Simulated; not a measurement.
# Y2Ge2Ti2AgNMn3, r2SCAN: a self-consistent calculation at fixed positions

Program: an electronic-structure code (development build), plane waves with its own PAW datasets. The cell is a stack of two films. It was generated, and needn't be a real material.

## Input

Lengths are in Å, energies in eV and positions fractional. Keys for the starting density, mixing and convergence are left out.

```yaml
crystal:
  lattice:
    - [3.938389, -0.048079, -0.036501]
    - [0.048079, -4.084401, -0.049769]
    - [-0.108111, 0.147409, 11.650718]
  atoms:
    - { symbol: "Y", position: [0.809418, 0.823435, 0.336712] }
    - { symbol: "Y", position: [0.359951, 0.301866, 0.141372] }
    - { symbol: Ge, position: [0.789384, 0.813743, 0.096021] }
    - { symbol: Ge, position: [0.323065, 0.301975, 0.407605] }
    - { symbol: Ti, position: [0.858533, 0.318217, 0.567528] }
    - { symbol: Ti, position: [0.290574, 0.832452, 0.562678] }
    - { symbol: Ag, position: [0.123226, 0.143724, 0.749594] }
    - { symbol: "N", position: [0.544473, 0.689612, 0.924101] }
    - { symbol: Mn, position: [0.114859, 0.654803, 0.91017] }
    - { symbol: Mn, position: [0.584196, 0.6522, 0.745088] }
    - { symbol: Mn, position: [0.595949, 0.163545, 0.920165] }
  symmetry: { detect: false, time_reversal: true }
kpoints:
  mp_grid: { grid: [5, 5, 2], shift: [0.0, 0.0, 0.0] }
magnetization:
  spin_polarized: true
scf:
  occupations: { method: fermi_dirac }
  lower_state_search: "off"
hamiltonian:
  pseudopotentials: { kind: paw }
  xc: r2scan
basis:
  ecutwfc: 500
```

## Result

- Free energy: -41036.5396 eV per cell, -3730.5945 eV per atom (its zero depends on the PAW datasets)
- Energy extrapolated to zero smearing: -41036.4309 eV per cell
- Valence electrons: 143
- k-points at the start of the run: 26
- Spin: collinear
- Total spin moment of the cell: about 1.6 μB

Electrons near each atom are the smooth valence density's integral over a sphere (radii in Å: Y 1.40, Ge 1.40, Ti 1.40, Ag 1.40, N 1.02, Mn 1.40). The spheres may overlap, only waves up to 11 Å⁻¹ are summed, and the values aren't ionic charges. The spin moments are the program's own, from other spheres that don't overlap.

| Atom | Electrons | Spin moment, μB |
|---|---|---|
| Y 1 | 8.93 | 0.06 |
| Y 2 | 9.01 | 0.04 |
| Ge 3 | 13.26 | -0.01 |
| Ge 4 | 13.26 | 0.04 |
| Ti 5 | 10.99 | -0.71 |
| Ti 6 | 11.00 | -0.94 |
| Ag 7 | 18.39 | 0.01 |
| N 8 | 5.15 | -0.01 |
| Mn 9 | 15.10 | 2.67 |
| Mn 10 | 14.40 | 3.33 |
| Mn 11 | 14.61 | -3.08 |

Long-wave Fourier components of the smooth valence density, as its integral over the cell times exp(-iG·r), in electrons:

| h k l | d, Å | Re | Im |
|---|---|---|---|
| 0 0 1 | 11.647 | 8.71 | 27.1 |
| 0 0 2 | 5.823 | 2.99 | 10.1 |
| 0 1 0 | 4.083 | 2.77 | 0.40 |
| 1 0 0 | 3.937 | -5.09 | -4.18 |
| 0 1 -1 | 3.882 | 1.15 | 12.7 |
| 0 0 3 | 3.882 | -4.82 | -7.99 |
| 0 1 1 | 3.824 | 1.93 | 12.2 |
| 1 0 -1 | 3.750 | -11.7 | 9.76 |
| 1 0 1 | 3.709 | 2.51 | 14.4 |
| 0 1 -2 | 3.382 | -7.28 | 5.25 |
| 0 1 2 | 3.305 | 2.29 | -3.79 |
| 1 0 -2 | 3.289 | -11.4 | 7.43 |
| 1 0 2 | 3.235 | 5.95 | -4.07 |
| 0 0 4 | 2.912 | -11.6 | 6.17 |

This state isn't known to be the ground state.
